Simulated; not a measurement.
# BaAg2S2, PBE: a self-consistent calculation at fixed positions

Program: an electronic-structure code (development build), plane waves with its own PAW datasets. The cell is strained, with displaced atoms. It was generated, and needn't be a real material.

## Input

Lengths are in Å, energies in eV and positions fractional. Keys for the starting density, mixing and convergence are left out.

```yaml
crystal:
  lattice:
    - [4.368388, 0.011741, 0.000721]
    - [-2.174026, 3.775552, 0.007783]
    - [0.001183, 0.015424, 7.155409]
  atoms:
    - { symbol: Ba, position: [0.002293, 0.03361, 0.992413] }
    - { symbol: Ag, position: [0.322322, 0.649398, 0.613983] }
    - { symbol: Ag, position: [0.626801, 0.323006, 0.380267] }
    - { symbol: S, position: [0.338804, 0.684221, 0.253747] }
    - { symbol: S, position: [0.631876, 0.300896, 0.733103] }
kpoints:
  mp_grid: { grid: [5, 5, 3], shift: [0.5, 0.5, 0.5] }
magnetization:
  spin_polarized: false
scf:
  occupations: { method: fermi_dirac }
  lower_state_search: "off"
hamiltonian:
  pseudopotentials: { kind: paw }
  xc: pbe
basis:
  ecutwfc: 420
```

## Result

- Free energy: -22939.1017 eV per cell, -4587.8203 eV per atom (its zero depends on the PAW datasets)
- Energy extrapolated to zero smearing: -22939.1016 eV per cell
- Valence electrons: 60
- k-points at the start of the run: 38
- Spin: not polarised

Electrons near each atom are the smooth valence density's integral over a sphere (radii in Å: Ba 1.40, Ag 1.40, S 1.32). The spheres may overlap, only waves up to 11 Å⁻¹ are summed, and the values aren't ionic charges.

| Atom | Electrons |
|---|---|
| Ba 1 | 7.39 |
| Ag 2 | 18.04 |
| Ag 3 | 18.05 |
| S 4 | 5.35 |
| S 5 | 5.37 |

Long-wave Fourier components of the smooth valence density, as the integral over the cell of the density times exp(-iG·r), in electrons:

| h k l | d, Å | Re | Im |
|---|---|---|---|
| 0 0 1 | 7.155 | -18.7 | -0.13 |
| 1 0 0 | 3.792 | -16.1 | -3.15 |
| 0 1 0 | 3.781 | -12.8 | -2.45 |
| 1 -1 0 | 3.774 | -10.6 | -0.06 |
| 0 0 2 | 3.578 | 0.56 | -0.02 |
| 1 0 1 | 3.354 | 25.5 | 4.19 |
| 0 1 1 | 3.349 | 4.98 | -0.68 |
| 1 0 -1 | 3.347 | 6.08 | -0.45 |
| 1 -1 -1 | 3.341 | 23.6 | 1.96 |
| 0 1 -1 | 3.337 | 24.2 | 0.70 |
| 1 -1 1 | 3.336 | 0.86 | 0.68 |
| 1 0 2 | 2.605 | -14.1 | -3.15 |
| 0 1 2 | 2.604 | 21.5 | 2.06 |
| 1 0 -2 | 2.599 | 21.4 | 1.84 |

This state isn't known to be the ground state.
